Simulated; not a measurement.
# Sm2Fe4Ge2Cd2P4, a composed functional: a self-consistent calculation at fixed positions

Program: an electronic-structure code (development build), plane waves with its own PAW datasets. The cell is a stack of two films. It was generated, and needn't be a real material.

## Input

Lengths are in Å, energies in eV and positions fractional. Keys for the starting density, mixing and convergence are left out.

```yaml
crystal:
  lattice:
    - [5.911004, -0.021731, -0.090162]
    - [0.021731, -5.764279, -0.025454]
    - [-0.163173, 0.046066, 9.930178]
  atoms:
    - { symbol: Sm, position: [0.48428, 0.335955, 0.138314] }
    - { symbol: Sm, position: [0.47157, 0.830488, 0.316849] }
    - { symbol: Fe, position: [0.96922, 0.079564, 0.219484] }
    - { symbol: Fe, position: [0.97094, 0.593101, 0.223187] }
    - { symbol: Fe, position: [0.235295, 0.824827, 0.039415] }
    - { symbol: Fe, position: [0.730951, 0.84441, 0.046905] }
    - { symbol: Ge, position: [0.607137, 0.751729, 0.729113] }
    - { symbol: Ge, position: [0.592862, 0.264552, 0.455334] }
    - { symbol: Cd, position: [0.108892, 0.248594, 0.729362] }
    - { symbol: Cd, position: [0.098648, 0.760991, 0.460347] }
    - { symbol: P, position: [0.379059, 0.507811, 0.59489] }
    - { symbol: P, position: [0.367167, 0.967088, 0.873612] }
    - { symbol: P, position: [0.811923, 0.012085, 0.592187] }
    - { symbol: P, position: [0.849656, 0.543379, 0.8727] }
kpoints:
  mp_grid: { grid: [3, 3, 2], shift: [0.5, 0.0, 0.5] }
magnetization:
  spin_polarized: false
scf:
  occupations: { method: cold, width: 0.1261 }
  lower_state_search: "off"
hamiltonian:
  pseudopotentials: { kind: paw }
  xc:
    exchange: { pbe: { weight: 1.0, kappa: 1.218, mu: 0.245 } }
    correlation: { pbe: { weight: 1.0, beta: 0.0394 } }
basis:
  ecutwfc: 420
```

## Result

- Free energy: -62874.0823 eV per cell, -4491.0059 eV per atom (its zero depends on the PAW datasets)
- Energy extrapolated to zero smearing: -62874.1056 eV per cell
- Valence electrons: 184
- k-points at the start of the run: 9
- Spin: not polarised

Electrons near each atom are the smooth valence density's integral over a sphere (radii in Å: Sm 1.40, Fe 1.40, Ge 1.40, Cd 1.40, P 1.39). The spheres may overlap, only waves up to 11 Å⁻¹ are summed, and the values aren't ionic charges.

| Atom | Electrons |
|---|---|
| Sm 1 | 13.62 |
| Sm 2 | 13.77 |
| Fe 3 | 15.15 |
| Fe 4 | 15.24 |
| Fe 5 | 15.64 |
| Fe 6 | 15.29 |
| Ge 7 | 13.15 |
| Ge 8 | 12.98 |
| Cd 9 | 18.73 |
| Cd 10 | 18.89 |
| P 11 | 4.60 |
| P 12 | 4.79 |
| P 13 | 4.55 |
| P 14 | 4.32 |

Long-wave Fourier components of the smooth valence density, as its integral over the cell times exp(-iG·r), in electrons:

| h k l | d, Å | Re | Im |
|---|---|---|---|
| 0 0 1 | 9.926 | 2.01 | -28.2 |
| 1 0 0 | 5.909 | 8.57 | -4.00 |
| 0 1 0 | 5.764 | 15.4 | 27.9 |
| 1 0 -1 | 5.149 | -6.88 | 8.11 |
| 1 0 1 | 5.008 | 2.96 | -0.19 |
| 0 1 -1 | 5.004 | -6.71 | 13.8 |
| 0 1 1 | 4.965 | 21.6 | 4.16 |
| 0 0 2 | 4.963 | -13.0 | -19.6 |
| 1 1 0 | 4.141 | 2.08 | 1.99 |
| 1 -1 0 | 4.111 | 1.83 | -1.47 |
| 1 1 -1 | 3.861 | -39.8 | 9.41 |
| 1 0 -2 | 3.861 | -19.4 | 1.61 |
| 1 -1 -1 | 3.820 | 36.7 | -14.3 |
| 1 1 1 | 3.784 | 12.3 | -33.5 |

This state isn't known to be the ground state.
